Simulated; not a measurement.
# Pt5Ba, r2SCAN: a self-consistent calculation at fixed positions

Program: an electronic-structure code (development build), plane waves with its own PAW datasets. The cell is a known structure type with other elements put in, at an estimated volume. It was generated, and needn't be a real material.

## Input

Lengths are in Å, energies in eV and positions fractional. Keys for the starting density, mixing and convergence are left out.

```yaml
crystal:
  lattice:
    - [2.737118, 4.740824, 0.0]
    - [-2.737118, 4.740824, 0.0]
    - [0.0, 0.0, 4.369769]
  atoms:
    - { symbol: Pt, position: [0.3333, 0.3334, 0.0] }
    - { symbol: Pt, position: [0.6666, 0.6667, 0.0] }
    - { symbol: Ba, position: [0.0, 0.0, 0.0] }
    - { symbol: Pt, position: [0.5, 0.5, 0.5] }
    - { symbol: Pt, position: [0.5, 0.0, 0.5] }
    - { symbol: Pt, position: [0.0, 0.5, 0.5] }
kpoints:
  mp_grid: { grid: [4, 4, 4], shift: [0.0, 0.0, 0.5] }
magnetization:
  spin_polarized: false
scf:
  occupations: { method: fermi_dirac }
  lower_state_search: "off"
hamiltonian:
  pseudopotentials: { kind: paw }
  xc: r2scan
basis:
  ecutwfc: 500
```

## Result

- Free energy: -68651.8638 eV per cell, -11441.9773 eV per atom (its zero depends on the PAW datasets)
- Energy extrapolated to zero smearing: -68651.8196 eV per cell
- Valence electrons: 100
- k-points at the start of the run: 14
- Spin: not polarised

Electrons near each atom are the smooth valence density's integral over a sphere (radii in Å: Pt 1.40, Ba 1.40). The spheres may overlap, only waves up to 11 Å⁻¹ are summed, and the values aren't ionic charges.

| Atom | Electrons |
|---|---|
| Pt 1 | 17.12 |
| Pt 2 | 17.12 |
| Ba 3 | 7.46 |
| Pt 4 | 17.10 |
| Pt 5 | 17.10 |
| Pt 6 | 17.10 |

Long-wave Fourier components of the smooth valence density, as its integral over the cell times exp(-iG·r), in electrons:

| h k l | d, Å | Re | Im |
|---|---|---|---|
| 0 1 0 | 4.741 | -22.9 | 0.00 |
| 1 0 0 | 4.741 | -22.9 | 0.00 |
| 1 1 0 | 4.741 | -22.9 | 0.00 |
| 0 0 1 | 4.370 | -8.12 | 0.00 |
| 0 1 1 | 3.213 | 3.81 | 0.00 |
| 0 1 -1 | 3.213 | 3.81 | 0.00 |
| 1 0 1 | 3.213 | 3.81 | 0.00 |
| 1 0 -1 | 3.213 | 3.81 | 0.00 |
| 1 1 1 | 3.213 | 3.82 | 0.00 |
| 1 1 -1 | 3.213 | 3.82 | 0.00 |
| 1 -1 0 | 2.737 | 12.5 | 0.01 |
| 1 2 0 | 2.737 | 12.5 | -0.01 |
| 2 1 0 | 2.737 | 12.5 | 0.01 |
| 0 2 0 | 2.370 | 18.4 | 0.01 |

This state isn't known to be the ground state.
